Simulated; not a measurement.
# ZrSe2, PBE with spin-orbit coupling: a self-consistent calculation at fixed positions

Program: an electronic-structure code (development build), plane waves with its own PAW datasets. The cell is a known structure type with other elements put in, then strained and with its atoms displaced. It was generated, and needn't be a real material.

## Input

Lengths are in Å, energies in eV and positions fractional. Keys for the starting density, mixing and convergence are left out.

```yaml
crystal:
  lattice:
    - [1.942376, 3.224971, 0.050054]
    - [-1.886394, 3.192649, 0.02335]
    - [0.043036, 0.068298, 6.258595]
  atoms:
    - { symbol: Zr, position: [0.016437, 0.999661, 0.012521] }
    - { symbol: Se, position: [0.385624, 0.375177, 0.219339] }
    - { symbol: Se, position: [0.582359, 0.738839, 0.792639] }
kpoints:
  mp_grid: { grid: [5, 6, 3], shift: [0.5, 0.0, 0.0] }
magnetization:
  noncollinear: true
  spin_orbit: true
scf:
  occupations: { method: fermi_dirac }
hamiltonian:
  pseudopotentials: { kind: paw_fr }
  xc: pbe
basis:
  ecutwfc: 420
```

## Result

- Free energy: -15125.6137 eV per cell, -5041.8712 eV per atom (its zero depends on the PAW datasets)
- Energy extrapolated to zero smearing: -15125.6110 eV per cell
- Valence electrons: 44
- k-points at the start of the run: 46
- Spin: spinor wavefunctions, with every site's spin moment under 0.01 μB

Electrons near each atom are the smooth valence density's integral over a sphere (radii in Å: Zr 1.40, Se 1.40). The spheres may overlap, only waves up to 11 Å⁻¹ are summed, and the values aren't ionic charges.

| Atom | Electrons |
|---|---|
| Zr 1 | 10.40 |
| Se 2 | 15.35 |
| Se 3 | 15.34 |

Long-wave Fourier components of the smooth valence density, as its integral over the cell times exp(-iG·r), in electrons:

| h k l | d, Å | Re | Im |
|---|---|---|---|
| 0 0 1 | 6.257 | 16.4 | -1.01 |
| 1 0 0 | 3.312 | -12.3 | -2.62 |
| 0 1 0 | 3.263 | -2.50 | 3.41 |
| 1 1 0 | 3.208 | 2.14 | 0.47 |
| 0 0 2 | 3.128 | -13.8 | 0.52 |
| 1 0 1 | 2.956 | -10.6 | -2.12 |
| 1 0 -1 | 2.900 | 13.5 | 0.93 |
| 0 1 -1 | 2.894 | 21.6 | -4.86 |
| 0 1 1 | 2.893 | -13.7 | 7.69 |
| 1 1 1 | 2.881 | 24.2 | -6.68 |
| 1 1 -1 | 2.829 | -15.0 | 4.46 |
| 1 0 2 | 2.301 | 12.3 | -0.87 |
| 1 1 2 | 2.265 | 14.1 | -4.59 |
| 0 1 -2 | 2.259 | 17.2 | -3.24 |

This state isn't known to be the ground state.
